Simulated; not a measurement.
# Sr2I2Si2Se8, a composed functional: a self-consistent calculation at fixed positions

Program: an electronic-structure code (development build), plane waves with its own PAW datasets. The cell is a known structure type with other elements put in, at an estimated volume. It was generated, and needn't be a real material.

## Input

Lengths are in Å, energies in eV and positions fractional. Keys for the starting density, mixing and convergence are left out.

```yaml
crystal:
  lattice:
    - [-10.963053, 0.0, 0.0]
    - [0.0, -5.413821, 3.39588]
    - [0.0, 5.413821, 3.39588]
  atoms:
    - { symbol: Sr, position: [0.0, 0.0, 0.0] }
    - { symbol: Sr, position: [0.5, 0.0, 0.0] }
    - { symbol: I, position: [0.25, 0.61211, 0.27383] }
    - { symbol: I, position: [0.75, 0.27383, 0.61211] }
    - { symbol: Si, position: [0.25, 0.2701, 0.7057] }
    - { symbol: Si, position: [0.75, 0.7057, 0.2701] }
    - { symbol: Se, position: [0.5834, 0.9133, 0.4641] }
    - { symbol: Se, position: [0.4166, 0.4641, 0.9133] }
    - { symbol: Se, position: [0.9166, 0.9133, 0.4641] }
    - { symbol: Se, position: [0.0834, 0.4641, 0.9133] }
    - { symbol: Se, position: [0.25, 0.9147, 0.7091] }
    - { symbol: Se, position: [0.75, 0.7091, 0.9147] }
    - { symbol: Se, position: [0.25, 0.1958, 0.3282] }
    - { symbol: Se, position: [0.75, 0.3282, 0.1958] }
kpoints:
  mp_grid: { grid: [2, 3, 3], shift: [0.5, 0.5, 0.5] }
magnetization:
  spin_polarized: false
scf:
  occupations: { method: fermi_dirac, width: 0.0334 }
  lower_state_search: "off"
hamiltonian:
  pseudopotentials: { kind: paw }
  xc: { exchange: rpbe, correlation: vwn5 }
basis:
  ecutwfc: 420
```

## Result

- Free energy: -67777.5897 eV per cell, -4841.2564 eV per atom (its zero depends on the PAW datasets)
- Energy extrapolated to zero smearing: -67777.5596 eV per cell
- Valence electrons: 190
- k-points at the start of the run: 4
- Spin: not polarised

Electrons near each atom are the smooth valence density's integral over a sphere (radii in Å: Sr 1.40, I 1.40, Si 1.40, Se 1.40). The spheres may overlap, only waves up to 11 Å⁻¹ are summed, and the values aren't ionic charges.

| Atom | Electrons |
|---|---|
| Sr 1 | 7.94 |
| Sr 2 | 7.94 |
| I 3 | 15.11 |
| I 4 | 15.11 |
| Si 5 | 3.78 |
| Si 6 | 3.78 |
| Se 7 | 15.15 |
| Se 8 | 15.15 |
| Se 9 | 15.15 |
| Se 10 | 15.15 |
| Se 11 | 15.21 |
| Se 12 | 15.21 |
| Se 13 | 15.16 |
| Se 14 | 15.16 |

Long-wave Fourier components of the smooth valence density, as its integral over the cell times exp(-iG·r), in electrons:

| h k l | d, Å | Re | Im |
|---|---|---|---|
| 0 0 1 | 5.753 | 4.19 | -1.52 |
| 0 1 0 | 5.753 | 4.19 | -1.52 |
| 2 0 0 | 5.481 | -46.9 | 0.00 |
| 0 1 -1 | 5.414 | -31.7 | 0.00 |
| 1 0 1 | 5.095 | -0.41 | -6.81 |
| 1 0 -1 | 5.095 | 0.41 | -6.81 |
| 1 1 0 | 5.095 | 0.41 | 6.81 |
| 1 -1 0 | 5.095 | -0.41 | 6.81 |
| 1 1 -1 | 4.854 | -18.5 | 0.00 |
| 1 -1 1 | 4.854 | 18.5 | 0.00 |
| 2 0 1 | 3.969 | 16.4 | 12.4 |
| 2 0 -1 | 3.969 | 16.4 | -12.4 |
| 2 1 0 | 3.969 | 16.4 | 12.4 |
| 2 -1 0 | 3.969 | 16.4 | -12.4 |

This state isn't known to be the ground state.
